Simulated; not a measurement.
# TlBr, LDA: a self-consistent calculation at fixed positions

Program: an electronic-structure code (development build), plane waves with its own PAW datasets. The cell is a known structure type with other elements put in, at an estimated volume. It was generated, and needn't be a real material.

## Input

Lengths are in Å, energies in eV and positions fractional. Keys for the starting density, mixing and convergence are left out.

```yaml
crystal:
  lattice:
    - [3.915054, 0.0, 0.0]
    - [0.0, 3.915054, 0.0]
    - [0.0, 0.0, 3.915054]
  atoms:
    - { symbol: Tl, position: [0.0, 0.0, 0.0] }
    - { symbol: Br, position: [0.5, 0.5, 0.5] }
kpoints:
  mp_grid: { grid: [5, 5, 5], shift: [0.5, 0.5, 0.5] }
magnetization:
  spin_polarized: false
scf:
  occupations: { method: fermi_dirac, width: 0.0157 }
  lower_state_search: "off"
hamiltonian:
  pseudopotentials: { kind: paw }
  xc: lda
basis:
  ecutwfc: 420
```

## Result

- Free energy: -13841.9092 eV per cell, -6920.9546 eV per atom (its zero depends on the PAW datasets)
- Energy extrapolated to zero smearing: -13841.9092 eV per cell
- Valence electrons: 20
- k-points at the start of the run: 10
- Spin: not polarised

Electrons near each atom are the smooth valence density's integral over a sphere (radii in Å: Tl 1.40, Br 1.40). The spheres may overlap, only waves up to 11 Å⁻¹ are summed, and the values aren't ionic charges.

| Atom | Electrons |
|---|---|
| Tl 1 | 11.14 |
| Br 2 | 6.01 |

Long-wave Fourier components of the smooth valence density, as its integral over the cell times exp(-iG·r), in electrons:

| h k l | d, Å | Re | Im |
|---|---|---|---|
| 0 0 1 | 3.915 | 4.46 | 0.00 |
| 0 1 0 | 3.915 | 4.46 | 0.00 |
| 1 0 0 | 3.915 | 4.46 | 0.00 |
| 0 1 1 | 2.768 | 8.73 | 0.00 |
| 0 1 -1 | 2.768 | 8.73 | 0.00 |
| 1 0 1 | 2.768 | 8.73 | 0.00 |
| 1 0 -1 | 2.768 | 8.73 | 0.00 |
| 1 1 0 | 2.768 | 8.73 | 0.00 |
| 1 -1 0 | 2.768 | 8.73 | 0.00 |
| 1 1 1 | 2.260 | 3.48 | 0.00 |
| 1 1 -1 | 2.260 | 3.48 | 0.00 |
| 1 -1 1 | 2.260 | 3.48 | 0.00 |
| 1 -1 -1 | 2.260 | 3.48 | 0.00 |
| 0 0 2 | 1.958 | 4.32 | 0.00 |

This state isn't known to be the ground state.
